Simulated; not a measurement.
# LiCaU, PBE: a self-consistent calculation at fixed positions

Program: an electronic-structure code (development build), plane waves with its own PAW datasets. The cell matches entry 1525426 of the Crystallography Open Database, at 1.008 times its volume per atom.

## Input

Lengths are in Å, energies in eV and positions fractional. Keys for the starting density, mixing and convergence are left out.

```yaml
crystal:
  lattice:
    - [0.0, 5.255757, 0.0]
    - [5.255757, 0.0, 0.0]
    - [2.627879, 2.627879, -5.532033]
  atoms:
    - { symbol: Li, position: [0.0, 0.0, 0.0] }
    - { symbol: Ca, position: [0.25, 0.75, 0.5] }
    - { symbol: U, position: [0.5, 0.5, 0.0] }
kpoints:
  mp_grid: { grid: [4, 4, 3], shift: [0.0, 0.0, 0.0] }
magnetization:
  spin_polarized: false
scf:
  occupations: { method: fermi_dirac }
  lower_state_search: "off"
hamiltonian:
  pseudopotentials: { kind: paw }
  xc: pbe
basis:
  ecutwfc: 420
```

## Result

- Free energy: -16106.4577 eV per cell, -5368.8192 eV per atom (its zero depends on the PAW datasets)
- Energy extrapolated to zero smearing: -16106.0597 eV per cell
- Valence electrons: 27
- k-points at the start of the run: 17
- Spin: not polarised

Electrons near each atom are the smooth valence density's integral over a sphere (radii in Å: Li 1.40, Ca 1.40, U 1.40). The spheres may overlap, only waves up to 11 Å⁻¹ are summed, and the values aren't ionic charges.

| Atom | Electrons |
|---|---|
| Li 1 | 2.39 |
| Ca 2 | 8.31 |
| U 3 | 10.74 |

Long-wave Fourier components of the smooth valence density, as the integral over the cell of the density times exp(-iG·r), in electrons:

| h k l | d, Å | Re | Im |
|---|---|---|---|
| 0 0 1 | 5.532 | 4.67 | 0.00 |
| 0 1 0 | 4.747 | -6.83 | 7.40 |
| 0 1 1 | 4.747 | -6.83 | -7.40 |
| 1 0 0 | 4.747 | -6.83 | -7.40 |
| 1 0 1 | 4.747 | -6.83 | 7.40 |
| 1 1 1 | 3.716 | 2.72 | 0.00 |
| 1 -1 0 | 3.716 | 2.72 | 0.00 |
| 1 1 0 | 3.085 | 13.2 | 0.00 |
| 1 1 2 | 3.085 | 13.2 | 0.00 |
| 1 -1 1 | 3.085 | 13.2 | 0.00 |
| 1 -1 -1 | 3.085 | 13.2 | 0.00 |
| 0 1 2 | 3.019 | -3.84 | 5.38 |
| 0 1 -1 | 3.019 | -3.84 | -5.38 |
| 1 0 2 | 3.019 | -3.84 | -5.38 |

This state isn't known to be the ground state.
